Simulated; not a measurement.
# Dy4In2Ge4, a composed functional: a self-consistent calculation at fixed positions

Program: an electronic-structure code (development build), plane waves with its own PAW datasets. The cell is a slab in vacuum. It was generated, and needn't be a real material.

## Input

Lengths are in Å, energies in eV and positions fractional. Keys for the starting density, mixing and convergence are left out.

```yaml
crystal:
  lattice:
    - [7.321268, 0.0, 0.0]
    - [-0.179678, 7.424399, 0.0]
    - [0.0, 0.0, 19.3374473]
  atoms:
    - { symbol: Dy, position: [0.175346, 0.693964, 0.56028804] }
    - { symbol: Dy, position: [0.398016, 0.198334, 0.55525909] }
    - { symbol: Dy, position: [0.853043, 0.31217, 0.55831736] }
    - { symbol: Dy, position: [0.665324, 0.80983, 0.56043836] }
    - { symbol: In, position: [6.9e-05, 0.993533, 0.4417076] }
    - { symbol: In, position: [0.470532, 0.507991, 0.44005279] }
    - { symbol: Ge, position: [0.398297, 0.895013, 0.43956164] }
    - { symbol: Ge, position: [0.124319, 0.363869, 0.4460403] }
    - { symbol: Ge, position: [0.610284, 0.139634, 0.44134365] }
    - { symbol: Ge, position: [0.90672, 0.619848, 0.44081477] }
kpoints:
  mp_grid: { grid: [3, 3, 1], shift: [0.0, 0.0, 0.0] }
magnetization:
  spin_polarized: false
scf:
  occupations: { method: fermi_dirac }
  lower_state_search: "off"
hamiltonian:
  pseudopotentials: { kind: paw }
  xc:
    exchange: { pbe: { weight: 1.0, kappa: 1.238, mu: 0.1043 } }
    correlation: pbe
efield:
  axis: 3
  dipole_correction: true
  amplitude: -0.176
basis:
  ecutwfc: 420
```

## Result

- Free energy: -69779.2838 eV per cell, -6977.9284 eV per atom (its zero depends on the PAW datasets)
- Energy extrapolated to zero smearing: -69777.6226 eV per cell
- Valence electrons: 162
- k-points at the start of the run: 5
- Spin: not polarised

Electrons near each atom are the smooth valence density's integral over a sphere (radii in Å: Dy 1.40, In 1.40, Ge 1.40). The spheres may overlap, only waves up to 11 Å⁻¹ are summed, and the values aren't ionic charges.

| Atom | Electrons |
|---|---|
| Dy 1 | 17.83 |
| Dy 2 | 17.90 |
| Dy 3 | 17.85 |
| Dy 4 | 17.82 |
| In 5 | 11.33 |
| In 6 | 11.37 |
| Ge 7 | 12.84 |
| Ge 8 | 12.85 |
| Ge 9 | 12.89 |
| Ge 10 | 12.75 |

Long-wave Fourier components of the smooth valence density, as its integral over the cell times exp(-iG·r), in electrons:

| h k l | d, Å | Re | Im |
|---|---|---|---|
| 0 0 1 | 19.337 | -149 | -0.72 |
| 0 0 2 | 9.669 | 114 | 1.65 |
| 0 1 0 | 7.424 | -0.13 | -1.98 |
| 1 0 0 | 7.319 | -4.82 | -0.45 |
| 0 1 1 | 6.931 | -0.81 | 1.50 |
| 0 1 -1 | 6.931 | 1.13 | 3.00 |
| 1 0 1 | 6.845 | 1.98 | -0.36 |
| 1 0 -1 | 6.845 | 6.74 | 1.48 |
| 0 0 3 | 6.446 | -65.5 | -2.48 |
| 0 1 2 | 5.889 | 1.42 | -1.63 |
| 0 1 -2 | 5.889 | -1.92 | -4.21 |
| 1 0 2 | 5.836 | 1.15 | 0.96 |
| 1 0 -2 | 5.836 | -7.39 | -2.63 |
| 1 -1 0 | 5.276 | -22.7 | -0.08 |

This state isn't known to be the ground state.
